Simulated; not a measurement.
# YbSb, r2SCAN: a self-consistent calculation at fixed positions

Program: an electronic-structure code (development build), plane waves with its own PAW datasets. The cell is a known structure type with other elements put in, then strained and with its atoms displaced. It was generated, and needn't be a real material.

## Input

Lengths are in Å, energies in eV and positions fractional. Keys for the starting density, mixing and convergence are left out.

```yaml
crystal:
  lattice:
    - [-0.026121, 3.055573, 3.037332]
    - [2.982651, 0.033955, 2.977256]
    - [3.013617, 3.026463, 0.002989]
  atoms:
    - { symbol: Yb, position: [0.93535, 0.079564, 0.044179] }
    - { symbol: Sb, position: [0.468682, 0.479956, 0.574703] }
kpoints:
  mp_grid: { grid: [5, 5, 5], shift: [0.0, 0.0, 0.5] }
magnetization:
  spin_polarized: false
scf:
  occupations: { method: fermi_dirac }
  lower_state_search: standard
hamiltonian:
  pseudopotentials: { kind: paw }
  xc: r2scan
basis:
  ecutwfc: 500
```

## Result

- Free energy: -20306.7069 eV per cell, -10153.3535 eV per atom (its zero depends on the PAW datasets)
- Energy extrapolated to zero smearing: -20306.6370 eV per cell
- Valence electrons: 39
- k-points at the start of the run: 63
- Spin: not polarised

Electrons near each atom are the smooth valence density's integral over a sphere (radii in Å: Yb 1.40, Sb 1.40). The spheres may overlap, only waves up to 11 Å⁻¹ are summed, and the values aren't ionic charges.

| Atom | Electrons |
|---|---|
| Yb 1 | 22.09 |
| Sb 2 | 13.38 |

Long-wave Fourier components of the smooth valence density, as the integral over the cell of the density times exp(-iG·r), in electrons:

| h k l | d, Å | Re | Im |
|---|---|---|---|
| 1 0 0 | 3.524 | 6.48 | 5.09 |
| 1 1 1 | 3.483 | 6.62 | -4.99 |
| 0 0 1 | 3.479 | 8.13 | -0.32 |
| 0 1 0 | 3.432 | 5.61 | -9.74 |
| 1 0 1 | 3.023 | 25.0 | -0.31 |
| 0 1 1 | 3.011 | 20.1 | -14.5 |
| 1 1 0 | 3.005 | 24.8 | 1.31 |
| 2 1 1 | 2.154 | 19.1 | 0.77 |
| 1 0 -1 | 2.147 | 14.9 | 12.0 |
| 1 1 2 | 2.135 | 15.2 | -11.3 |
| 1 -1 0 | 2.131 | 14.1 | 10.4 |
| 0 1 -1 | 2.109 | 17.4 | 0.70 |
| 1 2 1 | 2.107 | 14.3 | -9.73 |
| 2 0 1 | 1.834 | 4.13 | 5.90 |

This state isn't known to be the ground state.
